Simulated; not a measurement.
# O4Cr2Na2, PBEsol: a self-consistent calculation at fixed positions

Program: an electronic-structure code (development build), plane waves with its own PAW datasets. The cell is a known structure type with other elements put in, at an estimated volume. It was generated, and needn't be a real material.

## Input

Lengths are in Å, energies in eV and positions fractional. Keys for the starting density, mixing and convergence are left out.

```yaml
crystal:
  lattice:
    - [0.0, 2.89400233, 0.0]
    - [2.69668479, -1.44700167, 0.0]
    - [-1.43149985, 2.89400334, -10.59650221]
  atoms:
    - { symbol: O, position: [0.278, 0.761, 0.1025] }
    - { symbol: O, position: [0.278, 0.761, 0.6025] }
    - { symbol: O, position: [0.722, 0.239, 0.3975] }
    - { symbol: O, position: [0.722, 0.239, 0.8975] }
    - { symbol: Cr, position: [0.0, 0.0, 0.0], spin: 3, spin_axis: [0.23632, 0.34656, 0.90777] }
    - { symbol: Cr, position: [0.0, 0.0, 0.5], spin: 3, spin_axis: [-0.10267, 0.39988, 0.9108] }
    - { symbol: Na, position: [0.5, 0.5, 0.25] }
    - { symbol: Na, position: [0.5, 0.5, 0.75] }
kpoints:
  mp_grid: { grid: [7, 7, 2], shift: [0.0, 0.5, 0.5] }
magnetization:
  noncollinear: true
  spin_orbit: false
scf:
  occupations: { method: fermi_dirac }
hamiltonian:
  pseudopotentials: { kind: paw }
  xc: pbesol
basis:
  ecutwfc: 420
```

## Result

- Free energy: -11898.1085 eV per cell, -1487.2636 eV per atom (its zero depends on the PAW datasets)
- Energy extrapolated to zero smearing: -11898.1072 eV per cell
- Valence electrons: 70
- k-points at the start of the run: 49
- Spin: spinor wavefunctions
- Total spin moment of the cell: about (0.4, 2.2, 5.5) μB

Electrons near each atom are the smooth valence density's integral over a sphere (radii in Å: O 0.95, Cr 1.40, Na 1.40). The spheres may overlap, only waves up to 11 Å⁻¹ are summed, and the values aren't ionic charges. The spin moments are the program's own, under a smooth weight round each atom that overlaps its neighbours', so an atom can show some of a neighbour's spin and they needn't add up to the total.

| Atom | Electrons | Spin moment (x, y, z), μB |
|---|---|---|
| O 1 | 5.70 | 0.07, 0.12, 0.30 |
| O 2 | 5.70 | -0.03, 0.13, 0.30 |
| O 3 | 5.70 | -0.03, 0.13, 0.30 |
| O 4 | 5.70 | 0.07, 0.12, 0.30 |
| Cr 5 | 13.95 | 0.59, 0.91, 2.38 |
| Cr 6 | 13.95 | -0.24, 1.04, 2.38 |
| Na 7 | 8.60 | 0.00, 0.00, 0.01 |
| Na 8 | 8.60 | 0.00, 0.00, 0.01 |

Long-wave Fourier components of the smooth valence density, as its integral over the cell times exp(-iG·r), in electrons:

| h k l | d, Å | Re | Im |
|---|---|---|---|
| 0 0 2 | 5.298 | 14.2 | 0.00 |
| 0 1 0 | 2.672 | 5.69 | 0.00 |
| 0 0 4 | 2.649 | 15.8 | 0.00 |
| 0 1 -2 | 2.526 | 14.0 | 0.00 |
| 1 -1 2 | 2.511 | 1.33 | 0.00 |
| 1 0 0 | 2.511 | 1.33 | 0.00 |
| 1 -1 0 | 2.439 | 13.0 | 0.00 |
| 1 0 2 | 2.439 | 13.0 | 0.00 |
| 0 1 2 | 2.267 | 40.5 | 0.00 |
| 1 -1 4 | 2.130 | 37.0 | 0.00 |
| 1 0 -2 | 2.130 | 37.0 | 0.00 |
| 0 1 -4 | 2.022 | -4.47 | 0.00 |
| 1 -1 -2 | 2.005 | -1.86 | 0.00 |
| 1 0 4 | 2.005 | -1.86 | 0.00 |

This state isn't known to be the ground state.
